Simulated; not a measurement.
# VF3Na, PBE +U: a self-consistent calculation at fixed positions

Program: an electronic-structure code (development build), plane waves with its own PAW datasets. The cell is a known structure type with other elements put in, at an estimated volume. It was generated, and needn't be a real material.

## Input

Lengths are in Å, energies in eV and positions fractional. Keys for the starting density, mixing and convergence are left out.

```yaml
crystal:
  lattice:
    - [4.34801425, 0.0, 0.0]
    - [0.0, 4.34801425, 0.0]
    - [0.0, 0.0, 4.34801425]
  atoms:
    - { symbol: V, position: [0.0, 0.0, 0.0], spin: 2.0 }
    - { symbol: F, position: [0.5, 0.0, 0.0] }
    - { symbol: F, position: [0.0, 0.5, 0.0] }
    - { symbol: F, position: [0.0, 0.0, 0.5] }
    - { symbol: Na, position: [0.5, 0.5, 0.5] }
kpoints:
  mp_grid: { grid: [4, 4, 4], shift: [0.5, 0.5, 0.5] }
magnetization:
  spin_polarized: true
scf:
  occupations: { method: fermi_dirac, width: 0.0995 }
hamiltonian:
  pseudopotentials: { kind: paw }
  xc: pbe
  hubbard:
    sites: [{ species: V, l: d, u_eff: 2.43 }]
    projectors: all-electron-ortho-atomic
basis:
  ecutwfc: 420
```

## Result

- Free energy: -6827.1617 eV per cell, -1365.4323 eV per atom (its zero depends on the PAW datasets)
- Energy extrapolated to zero smearing: -6827.1616 eV per cell
- Valence electrons: 43
- k-points at the start of the run: 4
- Spin: collinear
- Total spin moment of the cell: about 3.0 μB

Electrons near each atom are the smooth valence density's integral over a sphere (radii in Å: V 1.40, F 0.96, Na 1.40). The spheres may overlap, only waves up to 11 Å⁻¹ are summed, and the values aren't ionic charges. The spin moments are the program's own, from other spheres that don't overlap.

| Atom | Electrons | Spin moment, μB |
|---|---|---|
| V 1 | 11.88 | 2.34 |
| F 2 | 6.69 | 0.02 |
| F 3 | 6.69 | 0.02 |
| F 4 | 6.69 | 0.02 |
| Na 5 | 8.04 | 0.00 |

Eigenvalues of the Hubbard occupation matrices (spin up; spin down):

- V 1 3d: 0.10 0.10 1.00 1.00 1.00; 0.03 0.03 0.03 0.08 0.08

Long-wave Fourier components of the smooth valence density, as its integral over the cell times exp(-iG·r), in electrons:

| h k l | d, Å | Re | Im |
|---|---|---|---|
| 0 0 1 | 4.348 | 9.04 | 0.00 |
| 0 1 0 | 4.348 | 9.04 | 0.00 |
| 1 0 0 | 4.348 | 9.04 | 0.00 |
| 0 1 1 | 3.075 | 9.54 | 0.00 |
| 0 1 -1 | 3.075 | 9.54 | 0.00 |
| 1 0 1 | 3.075 | 9.54 | 0.00 |
| 1 0 -1 | 3.075 | 9.54 | 0.00 |
| 1 1 0 | 3.075 | 9.54 | 0.00 |
| 1 -1 0 | 3.075 | 9.54 | 0.00 |
| 1 1 1 | 2.510 | -13.6 | 0.00 |
| 1 1 -1 | 2.510 | -13.6 | 0.00 |
| 1 -1 1 | 2.510 | -13.6 | 0.00 |
| 1 -1 -1 | 2.510 | -13.6 | 0.00 |
| 0 0 2 | 2.174 | 25.1 | 0.00 |

This state isn't known to be the ground state.
